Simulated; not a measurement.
# Sn2Rb4Au7, r2SCAN: a self-consistent calculation at fixed positions

Program: an electronic-structure code (development build), plane waves with its own PAW datasets. The cell is strained, with displaced atoms. It was generated, and needn't be a real material.

## Input

Lengths are in Å, energies in eV and positions fractional. Keys for the starting density, mixing and convergence are left out.

```yaml
crystal:
  lattice:
    - [6.862778, -0.027095, 0.013019]
    - [-3.454854, 5.985612, -0.058053]
    - [-3.420649, 1.919378, 9.705404]
  atoms:
    - { symbol: Sn, position: [0.463121, 0.525751, 0.366644] }
    - { symbol: Sn, position: [0.599849, 0.455046, 0.666763] }
    - { symbol: Rb, position: [0.801826, 0.202469, 0.450115] }
    - { symbol: Rb, position: [0.270302, 0.845599, 0.584887] }
    - { symbol: Au, position: [0.975208, 0.913063, 0.020205] }
    - { symbol: Au, position: [0.813811, 0.251758, 0.730501] }
    - { symbol: Au, position: [0.755169, 0.783255, 0.748947] }
    - { symbol: Au, position: [0.159894, 0.24689, 0.756379] }
    - { symbol: Au, position: [0.222059, 0.802139, 0.202823] }
    - { symbol: Au, position: [0.824304, 0.808615, 0.266448] }
    - { symbol: Au, position: [0.23093, 0.168845, 0.243429] }
    - { symbol: Rb, position: [0.655715, 0.366564, 0.010835] }
    - { symbol: Rb, position: [0.314095, 0.66397, 0.957392] }
kpoints:
  mp_grid: { grid: [3, 3, 2], shift: [0.5, 0.5, 0.5] }
magnetization:
  spin_polarized: false
scf:
  occupations: { method: fermi_dirac, width: 0.0295 }
  lower_state_search: "off"
hamiltonian:
  pseudopotentials: { kind: paw }
  xc: r2scan
basis:
  ecutwfc: 500
```

## Result

- Free energy: -117334.3533 eV per cell, -9025.7195 eV per atom (its zero depends on the PAW datasets)
- Energy extrapolated to zero smearing: -117334.3487 eV per cell
- Valence electrons: 197
- k-points at the start of the run: 9
- Spin: not polarised

Electrons near each atom are the smooth valence density's integral over a sphere (radii in Å: Sn 1.40, Rb 1.40, Au 1.40). The spheres may overlap, only waves up to 11 Å⁻¹ are summed, and the values aren't ionic charges.

| Atom | Electrons |
|---|---|
| Sn 1 | 12.31 |
| Sn 2 | 12.76 |
| Rb 3 | 7.48 |
| Rb 4 | 7.46 |
| Au 5 | 18.00 |
| Au 6 | 18.26 |
| Au 7 | 18.04 |
| Au 8 | 18.02 |
| Au 9 | 18.04 |
| Au 10 | 17.90 |
| Au 11 | 17.92 |
| Rb 12 | 7.48 |
| Rb 13 | 7.46 |

Long-wave Fourier components of the smooth valence density, as its integral over the cell times exp(-iG·r), in electrons:

| h k l | d, Å | Re | Im |
|---|---|---|---|
| 0 0 1 | 9.728 | 6.31 | 3.27 |
| 0 1 0 | 5.870 | 11.8 | 6.92 |
| 1 -1 -1 | 5.836 | 28.2 | -1.29 |
| 1 0 0 | 5.805 | 18.2 | 5.74 |
| 1 -1 0 | 5.549 | 48.1 | -9.31 |
| 1 0 -1 | 5.504 | 55.1 | -9.51 |
| 0 1 1 | 5.493 | 46.2 | -3.21 |
| 0 0 2 | 4.864 | -62.3 | -11.6 |
| 0 1 -1 | 4.661 | -14.6 | 30.1 |
| 1 -1 -2 | 4.594 | -9.94 | -19.5 |
| 1 0 1 | 4.590 | -13.5 | -8.30 |
| 1 -1 1 | 4.199 | -14.0 | -16.3 |
| 1 0 -2 | 4.171 | -4.57 | 5.87 |
| 0 1 2 | 4.138 | -0.76 | -0.67 |

This state isn't known to be the ground state.
